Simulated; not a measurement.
# MgTl, r2SCAN: a self-consistent calculation at fixed positions

Program: an electronic-structure code (development build), plane waves with its own PAW datasets. The cell is strained, with displaced atoms. It was generated, and needn't be a real material.

## Input

Lengths are in Å, energies in eV and positions fractional. Keys for the starting density, mixing and convergence are left out.

```yaml
crystal:
  lattice:
    - [3.529132, -0.011891, 0.127487]
    - [-0.011891, 3.525833, 0.098753]
    - [0.127487, 0.098753, 3.58286]
  atoms:
    - { symbol: Mg, position: [0.006402, 0.98517, 0.97607] }
    - { symbol: Tl, position: [0.542266, 0.499959, 0.474405] }
kpoints:
  mp_grid: { grid: [5, 5, 5], shift: [0.0, 0.5, 0.5] }
magnetization:
  spin_polarized: false
scf:
  occupations: { method: fermi_dirac }
  lower_state_search: "off"
hamiltonian:
  pseudopotentials: { kind: paw }
  xc: r2scan
basis:
  ecutwfc: 500
```

## Result

- Free energy: -13385.0172 eV per cell, -6692.5086 eV per atom (its zero depends on the PAW datasets)
- Energy extrapolated to zero smearing: -13385.0071 eV per cell
- Valence electrons: 23
- k-points at the start of the run: 63
- Spin: not polarised

Electrons near each atom are the smooth valence density's integral over a sphere (radii in Å: Mg 1.40, Tl 1.40). The spheres may overlap, only waves up to 11 Å⁻¹ are summed, and the values aren't ionic charges.

| Atom | Electrons |
|---|---|
| Mg 1 | 8.86 |
| Tl 2 | 11.43 |

Long-wave Fourier components of the smooth valence density, as its integral over the cell times exp(-iG·r), in electrons:

| h k l | d, Å | Re | Im |
|---|---|---|---|
| 0 0 1 | 3.572 | -0.59 | -0.18 |
| 1 0 0 | 3.522 | -0.30 | 1.84 |
| 0 1 0 | 3.522 | -0.60 | 0.70 |
| 1 0 1 | 2.603 | 12.3 | 0.12 |
| 0 1 1 | 2.581 | 12.0 | 2.51 |
| 1 -1 0 | 2.503 | 11.7 | -2.30 |
| 1 1 0 | 2.478 | 11.6 | -1.07 |
| 0 1 -1 | 2.440 | 11.6 | -1.21 |
| 1 0 -1 | 2.422 | 11.0 | -3.35 |
| 1 1 1 | 2.128 | 1.63 | 1.65 |
| 1 -1 1 | 2.061 | 1.90 | 0.51 |
| 1 -1 -1 | 2.039 | 2.04 | -0.01 |
| 1 1 -1 | 1.956 | 2.37 | 0.94 |
| 0 0 2 | 1.786 | 7.95 | 2.53 |

This state isn't known to be the ground state.
